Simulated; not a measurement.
# F6CdTi, PBE: a self-consistent calculation at fixed positions

Program: an electronic-structure code (development build), plane waves with its own PAW datasets. The cell is a slab in vacuum. It was generated, and needn't be a real material.

## Input

Lengths are in Å, energies in eV and positions fractional. Keys for the starting density, mixing and convergence are left out.

```yaml
crystal:
  lattice:
    - [5.330998, 0.0, 0.0]
    - [2.693269, 5.016569, 0.0]
    - [0.0, 0.0, 22.01114123]
  atoms:
    - { symbol: F, position: [0.870027, 0.131725, 0.45614982] }
    - { symbol: F, position: [0.858349, 0.002411, 0.58774229] }
    - { symbol: F, position: [0.383986, 0.008587, 0.53082886] }
    - { symbol: F, position: [0.857042, 0.655538, 0.50502993] }
    - { symbol: F, position: [0.480005, 0.571158, 0.5776503] }
    - { symbol: F, position: [0.372636, 0.769328, 0.41225771] }
    - { symbol: Cd, position: [0.686424, 0.773966, 0.58125279] }
    - { symbol: Ti, position: [0.38482, 0.401764, 0.48076228] }
kpoints:
  mp_grid: { grid: [4, 4, 1], shift: [0.5, 0.5, 0.0] }
magnetization:
  spin_polarized: false
scf:
  occupations: { method: fermi_dirac }
hamiltonian:
  pseudopotentials: { kind: paw }
  xc: pbe
basis:
  ecutwfc: 420
```

## Result

- Free energy: -15597.8605 eV per cell, -1949.7326 eV per atom (its zero depends on the PAW datasets)
- Energy extrapolated to zero smearing: -15597.7726 eV per cell
- Valence electrons: 74
- k-points at the start of the run: 8
- Spin: not polarised

Electrons near each atom are the smooth valence density's integral over a sphere (radii in Å: F 0.96, Cd 1.40, Ti 1.40). The spheres may overlap, only waves up to 11 Å⁻¹ are summed, and the values aren't ionic charges.

| Atom | Electrons |
|---|---|
| F 1 | 6.48 |
| F 2 | 6.66 |
| F 3 | 6.69 |
| F 4 | 6.70 |
| F 5 | 6.66 |
| F 6 | 6.47 |
| Cd 7 | 19.61 |
| Ti 8 | 9.88 |

Long-wave Fourier components of the smooth valence density, as the integral over the cell of the density times exp(-iG·r), in electrons:

| h k l | d, Å | Re | Im |
|---|---|---|---|
| 0 0 1 | 22.011 | -67.6 | 11.1 |
| 0 0 2 | 11.006 | 50.2 | -18.8 |
| 0 0 3 | 7.337 | -27.0 | 20.8 |
| 0 0 4 | 5.503 | 4.55 | -16.8 |
| 0 1 0 | 5.017 | 3.89 | 20.8 |
| 0 1 1 | 4.891 | -10.8 | -15.2 |
| 0 1 -1 | 4.891 | 4.94 | -19.8 |
| 1 1 0 | 4.718 | -4.41 | -1.04 |
| 1 0 0 | 4.697 | -16.2 | 14.4 |
| 1 1 1 | 4.614 | 3.88 | -7.67 |
| 1 1 -1 | 4.614 | 5.08 | 8.27 |
| 1 0 1 | 4.593 | 3.79 | -15.2 |
| 1 0 -1 | 4.593 | 25.2 | -9.61 |
| 0 1 2 | 4.565 | 14.4 | 4.78 |

This state isn't known to be the ground state.
